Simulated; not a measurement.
# Ba2F2Fe2Sb2, PBE: a self-consistent calculation at fixed positions

Program: an electronic-structure code (development build), plane waves with its own PAW datasets. The cell is a known structure type with other elements put in, at an estimated volume. It was generated, and needn't be a real material.

## Input

Lengths are in Å, energies in eV and positions fractional. Keys for the starting density, mixing and convergence are left out.

```yaml
crystal:
  lattice:
    - [4.413633, 0.0, 0.0]
    - [0.0, 4.413633, 0.0]
    - [0.0, 0.0, 9.724451]
  atoms:
    - { symbol: Ba, position: [0.75, 0.75, 0.35079] }
    - { symbol: Ba, position: [0.25, 0.25, 0.64921] }
    - { symbol: F, position: [0.25, 0.75, 0.5] }
    - { symbol: F, position: [0.75, 0.25, 0.5] }
    - { symbol: Fe, position: [0.25, 0.75, 0.0], spin: 4.0 }
    - { symbol: Fe, position: [0.75, 0.25, 0.0], spin: -4.0 }
    - { symbol: Sb, position: [0.25, 0.25, 0.16604] }
    - { symbol: Sb, position: [0.75, 0.75, 0.83396] }
kpoints:
  mp_grid: { grid: [4, 4, 2], shift: [0.5, 0.5, 0.0] }
magnetization:
  spin_polarized: true
  magnetic_field: 5.09
scf:
  occupations: { method: fermi_dirac }
hamiltonian:
  pseudopotentials: { kind: paw }
  xc: pbe
total_charge: 2
basis:
  ecutwfc: 420
```

## Result

- Free energy: -35471.5326 eV per cell, -4433.9416 eV per atom (its zero depends on the PAW datasets)
- Energy extrapolated to zero smearing: -35471.4830 eV per cell
- Valence electrons: 94
- k-points at the start of the run: 6
- Spin: collinear
- Total spin moment of the cell: about 0.0 μB

Electrons near each atom are the smooth valence density's integral over a sphere (radii in Å: Ba 1.40, F 0.96, Fe 1.40, Sb 1.40). The spheres may overlap, only waves up to 11 Å⁻¹ are summed, and the values aren't ionic charges. The spin moments are the program's own, from other spheres that don't overlap.

| Atom | Electrons | Spin moment, μB |
|---|---|---|
| Ba 1 | 7.29 | 0.00 |
| Ba 2 | 7.29 | 0.00 |
| F 3 | 6.67 | 0.00 |
| F 4 | 6.67 | 0.00 |
| Fe 5 | 15.05 | 3.11 |
| Fe 6 | 15.05 | -3.11 |
| Sb 7 | 13.05 | 0.00 |
| Sb 8 | 13.05 | 0.00 |

Long-wave Fourier components of the smooth valence density, as its integral over the cell times exp(-iG·r), in electrons:

| h k l | d, Å | Re | Im |
|---|---|---|---|
| 0 0 1 | 9.725 | 20.7 | 0.00 |
| 0 0 2 | 4.862 | 25.2 | 0.00 |
| 0 1 1 | 4.019 | -10.3 | 0.00 |
| 0 1 -1 | 4.019 | 10.3 | 0.00 |
| 1 0 1 | 4.019 | -10.3 | 0.00 |
| 1 0 -1 | 4.019 | 10.3 | 0.00 |
| 0 1 2 | 3.268 | -24.1 | 0.00 |
| 0 1 -2 | 3.268 | 24.1 | 0.00 |
| 1 0 2 | 3.268 | -24.1 | 0.00 |
| 1 0 -2 | 3.268 | 24.1 | 0.00 |
| 0 0 3 | 3.241 | 0.66 | 0.00 |
| 1 1 0 | 3.121 | 8.66 | 0.00 |
| 1 -1 0 | 3.121 | -8.66 | 0.00 |
| 1 1 1 | 2.972 | 6.56 | 0.00 |

This state isn't known to be the ground state.
